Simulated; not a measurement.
# Tm2Pd4Si4Pb2CoTeO6, PBE: a self-consistent calculation at fixed positions

Program: an electronic-structure code (development build), plane waves with its own PAW datasets. The cell is a stack of two films. It was generated, and needn't be a real material.

## Input

Lengths are in Å, energies in eV and positions fractional. Keys for the starting density, mixing and convergence are left out.

```yaml
crystal:
  lattice:
    - [5.571031, 0.096611, 0.085321]
    - [0.095216, 5.796307, -0.029163]
    - [0.142683, -0.049037, 9.680333]
  atoms:
    - { symbol: Tm, position: [0.453008, 0.962449, 0.127369] }
    - { symbol: Tm, position: [0.922511, 0.236582, 0.401036] }
    - { symbol: Pd, position: [0.193548, 0.460517, 0.123068] }
    - { symbol: Pd, position: [0.682467, 0.699241, 0.420282] }
    - { symbol: Pd, position: [0.695309, 0.482309, 0.126994] }
    - { symbol: Pd, position: [0.18158, 0.727089, 0.391628] }
    - { symbol: Si, position: [0.961078, 0.802733, 0.192618] }
    - { symbol: Si, position: [0.442141, 0.020725, 0.472237] }
    - { symbol: Si, position: [0.972251, 0.140746, 0.080509] }
    - { symbol: Si, position: [0.459335, 0.407325, 0.345543] }
    - { symbol: Pb, position: [0.577322, 0.154558, 0.875109] }
    - { symbol: Pb, position: [0.05913, 0.667697, 0.872834] }
    - { symbol: Co, position: [0.551356, 0.692879, 0.676281] }
    - { symbol: Te, position: [0.0794, 0.15516, 0.673934] }
    - { symbol: O, position: [0.57447, 0.68537, 0.877641] }
    - { symbol: O, position: [0.849215, 0.422252, 0.655838] }
    - { symbol: O, position: [0.045342, 0.173306, 0.876685] }
    - { symbol: O, position: [0.303396, 0.925718, 0.668878] }
    - { symbol: O, position: [0.832617, 0.938605, 0.675029] }
    - { symbol: O, position: [0.344533, 0.463733, 0.651466] }
kpoints:
  mp_grid: { grid: [3, 3, 2], shift: [0.0, 0.5, 0.5] }
magnetization:
  spin_polarized: false
scf:
  occupations: { method: fermi_dirac }
  lower_state_search: "off"
hamiltonian:
  pseudopotentials: { kind: paw }
  xc: pbe
basis:
  ecutwfc: 420
```

## Result

- Free energy: -95575.5665 eV per cell, -4778.7783 eV per atom (its zero depends on the PAW datasets)
- Energy extrapolated to zero smearing: -95575.0942 eV per cell
- Valence electrons: 231
- k-points at the start of the run: 9
- Spin: not polarised

Electrons near each atom are the smooth valence density's integral over a sphere (radii in Å: Tm 1.40, Pd 1.40, Si 1.40, Pb 1.40, Co 1.39, Te 1.40, O 0.95). The spheres may overlap, only waves up to 11 Å⁻¹ are summed, and the values aren't ionic charges.

| Atom | Electrons |
|---|---|
| Tm 1 | 20.93 |
| Tm 2 | 20.93 |
| Pd 3 | 17.52 |
| Pd 4 | 17.55 |
| Pd 5 | 17.39 |
| Pd 6 | 17.49 |
| Si 7 | 3.75 |
| Si 8 | 3.51 |
| Si 9 | 3.78 |
| Si 10 | 3.63 |
| Pb 11 | 11.90 |
| Pb 12 | 11.83 |
| Co 13 | 17.20 |
| Te 14 | 15.15 |
| O 15 | 5.48 |
| O 16 | 5.60 |
| O 17 | 5.70 |
| O 18 | 5.86 |
| O 19 | 5.70 |
| O 20 | 5.54 |

Long-wave Fourier components of the smooth valence density, as its integral over the cell times exp(-iG·r), in electrons:

| h k l | d, Å | Re | Im |
|---|---|---|---|
| 0 0 1 | 9.677 | -7.59 | -5.98 |
| 0 1 0 | 5.793 | -11.0 | 13.0 |
| 1 0 0 | 5.567 | -2.07 | 3.36 |
| 0 1 -1 | 4.995 | -1.82 | -22.5 |
| 0 1 1 | 4.947 | -1.92 | 2.56 |
| 1 0 1 | 4.890 | -18.7 | -8.40 |
| 0 0 2 | 4.838 | -8.18 | -13.6 |
| 1 0 -1 | 4.763 | -17.6 | -8.49 |
| 1 1 0 | 4.084 | -2.69 | -42.6 |
| 1 -1 0 | 3.948 | -10.5 | 25.4 |
| 1 1 1 | 3.782 | -18.4 | 28.8 |
| 1 1 -1 | 3.743 | -23.2 | 19.1 |
| 0 1 -2 | 3.734 | 1.84 | -6.02 |
| 1 0 2 | 3.708 | -9.34 | 35.9 |

This state isn't known to be the ground state.
